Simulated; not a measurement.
# Br4Se4, r2SCAN: a self-consistent calculation at fixed positions

Program: an electronic-structure code (development build), plane waves with its own PAW datasets. The cell is a known structure type with other elements put in, at an estimated volume, with no exact symmetry. It was generated, and needn't be a real material.

## Input

Lengths are in Å, energies in eV and positions fractional. Keys for the starting density, mixing and convergence are left out.

```yaml
crystal:
  lattice:
    - [-14.10951381, -0.0296297, -0.16354504]
    - [0.02433893, -3.48474868, 2.70875843]
    - [0.03924864, 3.4539195, 2.66885836]
  atoms:
    - { symbol: Br, position: [0.848029, 0.944344, 0.047043] }
    - { symbol: Br, position: [0.169171, 0.057347, 0.93403] }
    - { symbol: Br, position: [0.668578, 0.400253, 0.59666] }
    - { symbol: Br, position: [0.338354, 0.578109, 0.474795] }
    - { symbol: Se, position: [0.959341, 0.200609, 0.41248] }
    - { symbol: Se, position: [0.046591, 0.404455, 0.183923] }
    - { symbol: Se, position: [0.543431, 0.674652, 0.923102] }
    - { symbol: Se, position: [0.451541, 0.875668, 0.662532] }
kpoints:
  mp_grid: { grid: [2, 4, 4], shift: [0.0, 0.5, 0.5] }
magnetization:
  spin_polarized: false
scf:
  occupations: { method: fermi_dirac }
  lower_state_search: "off"
hamiltonian:
  pseudopotentials: { kind: paw }
  xc: r2scan
basis:
  ecutwfc: 500
```

## Result

- Free energy: -33082.4982 eV per cell, -4135.3123 eV per atom (its zero depends on the PAW datasets)
- Energy extrapolated to zero smearing: -33082.4981 eV per cell
- Valence electrons: 92
- k-points at the start of the run: 16
- Spin: not polarised

Electrons near each atom are the smooth valence density's integral over a sphere (radii in Å: Br 1.40, Se 1.40). The spheres may overlap, only waves up to 11 Å⁻¹ are summed, and the values aren't ionic charges.

| Atom | Electrons |
|---|---|
| Br 1 | 6.10 |
| Br 2 | 6.05 |
| Br 3 | 6.03 |
| Br 4 | 6.34 |
| Se 5 | 15.56 |
| Se 6 | 15.50 |
| Se 7 | 15.26 |
| Se 8 | 15.60 |

Long-wave Fourier components of the smooth valence density, as its integral over the cell times exp(-iG·r), in electrons:

| h k l | d, Å | Re | Im |
|---|---|---|---|
| 1 0 0 | 14.107 | 0.43 | -1.24 |
| 2 0 0 | 7.053 | 38.7 | 0.52 |
| 3 0 0 | 4.702 | 0.99 | -0.91 |
| 0 1 0 | 4.274 | -2.56 | 0.40 |
| 0 0 1 | 4.226 | -0.70 | 0.82 |
| 1 -1 0 | 4.108 | -3.31 | 37.2 |
| 1 1 0 | 4.072 | 0.63 | -37.7 |
| 1 0 -1 | 4.072 | -1.68 | 35.3 |
| 1 0 1 | 4.025 | -2.07 | -32.7 |
| 2 -1 0 | 3.681 | 0.61 | 13.8 |
| 2 0 -1 | 3.659 | 0.52 | -14.1 |
| 2 1 0 | 3.630 | -5.97 | 15.8 |
| 2 0 1 | 3.592 | -2.02 | -19.4 |
| 4 0 0 | 3.527 | 12.0 | 1.21 |

This state isn't known to be the ground state.
